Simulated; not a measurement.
# TeBr3, PBE: a self-consistent calculation at fixed positions

Program: an electronic-structure code (development build), plane waves with its own PAW datasets. The system is an isolated atom, molecule or cluster in a periodic box.

## Input

Lengths are in Å, energies in eV and positions fractional. Keys for the starting density, mixing and convergence are left out.

```yaml
crystal:
  lattice:
    - [12.708076, 0.0, 0.0]
    - [0.0, 12.708076, 0.0]
    - [0.0, 0.0, 12.708076]
  atoms:
    - { symbol: Te, position: [0.5, 0.5, 0.5] }
    - { symbol: Br, position: [0.68873531, 0.5, 0.577535638] }
    - { symbol: Br, position: [0.405632345, 0.663449573, 0.577535638] }
    - { symbol: Br, position: [0.405632345, 0.336550427, 0.577535638] }
kpoints:
  mp_grid: { grid: [1, 1, 1], shift: [0.0, 0.0, 0.0] }
magnetization:
  spin_polarized: false
scf:
  occupations: { method: fermi_dirac }
  lower_state_search: "off"
hamiltonian:
  pseudopotentials: { kind: paw }
  xc: pbe
basis:
  ecutwfc: 420
```

## Result

- Free energy: -15329.7945 eV per cell, -3832.4486 eV per atom (its zero depends on the PAW datasets)
- Energy extrapolated to zero smearing: -15329.7237 eV per cell
- Valence electrons: 37
- k-points at the start of the run: 1
- Spin: not polarised

Electrons near each atom are the smooth valence density's integral over a sphere (radii in Å: Te 1.40, Br 1.40). The spheres may overlap, only waves up to 11 Å⁻¹ are summed, and the values aren't ionic charges.

| Atom | Electrons |
|---|---|
| Te 1 | 13.89 |
| Br 2 | 5.98 |
| Br 3 | 5.98 |
| Br 4 | 5.98 |

Long-wave Fourier components of the smooth valence density, as its integral over the cell times exp(-iG·r), in electrons:

| h k l | d, Å | Re | Im |
|---|---|---|---|
| 0 0 1 | 12.708 | -33.0 | 9.45 |
| 0 1 0 | 12.708 | -28.9 | 0.00 |
| 1 0 0 | 12.708 | -28.9 | -1.27 |
| 0 1 1 | 8.986 | 26.1 | -6.13 |
| 0 1 -1 | 8.986 | 26.1 | 6.13 |
| 1 0 1 | 8.986 | 26.6 | -5.06 |
| 1 0 -1 | 8.986 | 25.6 | 7.20 |
| 1 1 0 | 8.986 | 22.5 | -2.20 |
| 1 -1 0 | 8.986 | 22.5 | -2.20 |
| 1 1 1 | 7.337 | -19.8 | 5.42 |
| 1 1 -1 | 7.337 | -21.7 | -1.71 |
| 1 -1 1 | 7.337 | -19.8 | 5.42 |
| 1 -1 -1 | 7.337 | -21.7 | -1.71 |
| 0 0 2 | 6.354 | 23.4 | -14.3 |

This state isn't known to be the ground state.
